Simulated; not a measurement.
# O8V4BaSr, PBE +U: a self-consistent calculation at fixed positions

Program: an electronic-structure code (development build), plane waves with its own PAW datasets. The cell is a known structure type with other elements put in, at an estimated volume. It was generated, and needn't be a real material.

## Input

Lengths are in Å, energies in eV and positions fractional. Keys for the starting density, mixing and convergence are left out.

```yaml
crystal:
  lattice:
    - [5.54468488, 0.0, 0.0]
    - [-2.77234294, 4.80184024, 0.0]
    - [0.0, 0.0, 8.24174248]
  atoms:
    - { symbol: O, position: [0.3333, 0.6667, 0.0] }
    - { symbol: O, position: [0.6667, 0.3333, 0.0] }
    - { symbol: O, position: [0.346, 0.0, 0.28] }
    - { symbol: O, position: [0.0, 0.346, 0.28] }
    - { symbol: O, position: [0.654, 0.654, 0.28] }
    - { symbol: O, position: [0.0, 0.654, 0.72] }
    - { symbol: O, position: [0.654, 0.0, 0.72] }
    - { symbol: O, position: [0.346, 0.346, 0.72] }
    - { symbol: V, position: [0.3333, 0.6667, 0.225] }
    - { symbol: V, position: [0.3333, 0.6667, 0.775] }
    - { symbol: V, position: [0.6667, 0.3333, 0.775] }
    - { symbol: V, position: [0.6667, 0.3333, 0.225] }
    - { symbol: Ba, position: [0.0, 0.0, 0.0] }
    - { symbol: Sr, position: [0.0, 0.0, 0.5] }
kpoints:
  mp_grid: { grid: [4, 4, 3], shift: [0.0, 0.0, 0.5] }
magnetization:
  spin_polarized: true
scf:
  occupations: { method: fermi_dirac }
hamiltonian:
  pseudopotentials: { kind: paw }
  xc: pbe
  hubbard:
    projectors: all-electron-ortho-atomic
    sites: [{ species: V, l: d, u: 3.93, j: 0.73 }]
basis:
  ecutwfc: 420
```

## Result

- Free energy: -25687.8448 eV per cell, -1834.8461 eV per atom (its zero depends on the PAW datasets)
- Energy extrapolated to zero smearing: -25687.8447 eV per cell
- Valence electrons: 120
- k-points at the start of the run: 26 (the crystal's symmetry wasn't imposed)
- Spin: collinear
- Total spin moment of the cell: about 0.0 μB

Electrons near each atom are the smooth valence density's integral over a sphere (radii in Å: O 0.95, V 1.40, Ba 1.40, Sr 1.40). The spheres may overlap, only waves up to 11 Å⁻¹ are summed, and the values aren't ionic charges. The spin moments are the program's own, from other spheres that don't overlap.

| Atom | Electrons | Spin moment, μB |
|---|---|---|
| O 1 | 5.75 | 0.00 |
| O 2 | 5.75 | 0.00 |
| O 3 | 5.76 | -0.02 |
| O 4 | 5.76 | -0.02 |
| O 5 | 5.76 | -0.02 |
| O 6 | 5.76 | 0.02 |
| O 7 | 5.76 | 0.02 |
| O 8 | 5.76 | 0.02 |
| V 9 | 13.26 | -1.39 |
| V 10 | 13.26 | 1.39 |
| V 11 | 13.26 | 1.39 |
| V 12 | 13.26 | -1.39 |
| Ba 13 | 7.31 | 0.00 |
| Sr 14 | 7.99 | 0.00 |

Long-wave Fourier components of the smooth valence density, as its integral over the cell times exp(-iG·r), in electrons:

| h k l | d, Å | Re | Im |
|---|---|---|---|
| 0 0 1 | 8.242 | 12.4 | 0.00 |
| 0 1 0 | 4.802 | -14.8 | 0.00 |
| 1 -1 0 | 4.802 | -14.8 | 0.00 |
| 1 0 0 | 4.802 | -14.8 | 0.00 |
| 0 1 1 | 4.149 | -9.10 | 0.00 |
| 0 1 -1 | 4.149 | -9.10 | 0.00 |
| 1 -1 1 | 4.149 | -9.11 | 0.00 |
| 1 -1 -1 | 4.149 | -9.11 | 0.00 |
| 1 0 1 | 4.149 | -9.10 | 0.00 |
| 1 0 -1 | 4.149 | -9.10 | 0.00 |
| 0 0 2 | 4.121 | -44.8 | 0.00 |
| 0 1 2 | 3.127 | 21.2 | 0.00 |
| 0 1 -2 | 3.127 | 21.2 | 0.00 |
| 1 -1 2 | 3.127 | 21.2 | 0.00 |

This state isn't known to be the ground state.
